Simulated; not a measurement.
# S7SePt4Co2Ge2, r2SCAN: a self-consistent calculation at fixed positions

Program: an electronic-structure code (development build), plane waves with its own PAW datasets. The cell is a crystal's, with a point defect. It was generated, and needn't be a real material.

## Input

Lengths are in Å, energies in eV and positions fractional. Keys for the starting density, mixing and convergence are left out.

```yaml
crystal:
  lattice:
    - [7.738081, -0.102982, -0.177883]
    - [-0.08776, 6.522845, -0.011834]
    - [-0.145669, -0.011372, 6.211149]
  atoms:
    - { symbol: S, position: [0.226097, 0.345342, 0.345704] }
    - { symbol: S, position: [0.270728, 0.675995, 0.869403] }
    - { symbol: Se, position: [0.749506, 0.345352, 0.390911] }
    - { symbol: S, position: [0.737785, 0.647219, 0.868782] }
    - { symbol: S, position: [0.986439, 0.213441, 0.829377] }
    - { symbol: S, position: [0.499011, 0.79939, 0.304968] }
    - { symbol: Pt, position: [0.262192, 0.322835, 0.996036] }
    - { symbol: Pt, position: [0.249875, 0.6934, 0.487233] }
    - { symbol: Pt, position: [0.746199, 0.30545, 0.993715] }
    - { symbol: Pt, position: [0.722195, 0.657108, 0.488414] }
    - { symbol: S, position: [0.988557, 0.853356, 0.395809] }
    - { symbol: S, position: [0.506289, 0.147571, 0.883295] }
    - { symbol: Co, position: [0.985917, 0.825375, 0.987854] }
    - { symbol: Co, position: [0.496472, 0.167934, 0.495901] }
    - { symbol: Ge, position: [0.999063, 0.181847, 0.520005] }
    - { symbol: Ge, position: [0.523584, 0.834945, 0.994925] }
kpoints:
  mp_grid: { grid: [3, 3, 3], shift: [0.5, 0.0, 0.0] }
magnetization:
  spin_polarized: false
scf:
  occupations: { method: fermi_dirac }
  lower_state_search: "off"
hamiltonian:
  pseudopotentials: { kind: paw }
  xc: r2scan
basis:
  ecutwfc: 500
```

## Result

- Free energy: -80829.8770 eV per cell, -5051.8673 eV per atom (its zero depends on the PAW datasets)
- Energy extrapolated to zero smearing: -80829.6014 eV per cell
- Valence electrons: 192
- k-points at the start of the run: 14
- Spin: not polarised

Electrons near each atom are the smooth valence density's integral over a sphere (radii in Å: S 1.32, Se 1.40, Pt 1.40, Co 1.39, Ge 1.40). The spheres may overlap, only waves up to 11 Å⁻¹ are summed, and the values aren't ionic charges.

| Atom | Electrons |
|---|---|
| S 1 | 5.55 |
| S 2 | 5.44 |
| Se 3 | 15.69 |
| S 4 | 5.57 |
| S 5 | 5.89 |
| S 6 | 5.91 |
| Pt 7 | 17.16 |
| Pt 8 | 17.07 |
| Pt 9 | 17.33 |
| Pt 10 | 17.42 |
| S 11 | 5.44 |
| S 12 | 5.76 |
| Co 13 | 16.16 |
| Co 14 | 16.26 |
| Ge 15 | 13.66 |
| Ge 16 | 13.78 |

Long-wave Fourier components of the smooth valence density, as its integral over the cell times exp(-iG·r), in electrons:

| h k l | d, Å | Re | Im |
|---|---|---|---|
| 1 0 0 | 7.730 | -4.82 | 13.5 |
| 0 1 0 | 6.521 | -7.89 | -9.11 |
| 0 0 1 | 6.206 | -6.68 | -4.64 |
| 1 -1 0 | 5.052 | -7.62 | -7.56 |
| 1 0 -1 | 4.953 | -0.78 | -8.41 |
| 1 1 0 | 4.920 | 8.03 | -3.53 |
| 1 0 1 | 4.733 | 7.76 | -0.49 |
| 0 1 -1 | 4.506 | 7.13 | -3.27 |
| 0 1 1 | 4.485 | 5.27 | 6.63 |
| 1 -1 -1 | 3.970 | 12.5 | 2.39 |
| 1 1 -1 | 3.919 | -6.40 | 15.3 |
| 1 -1 1 | 3.867 | 6.22 | 10.3 |
| 2 0 0 | 3.865 | -11.2 | -2.97 |
| 1 1 1 | 3.795 | -10.4 | 9.15 |

This state isn't known to be the ground state.
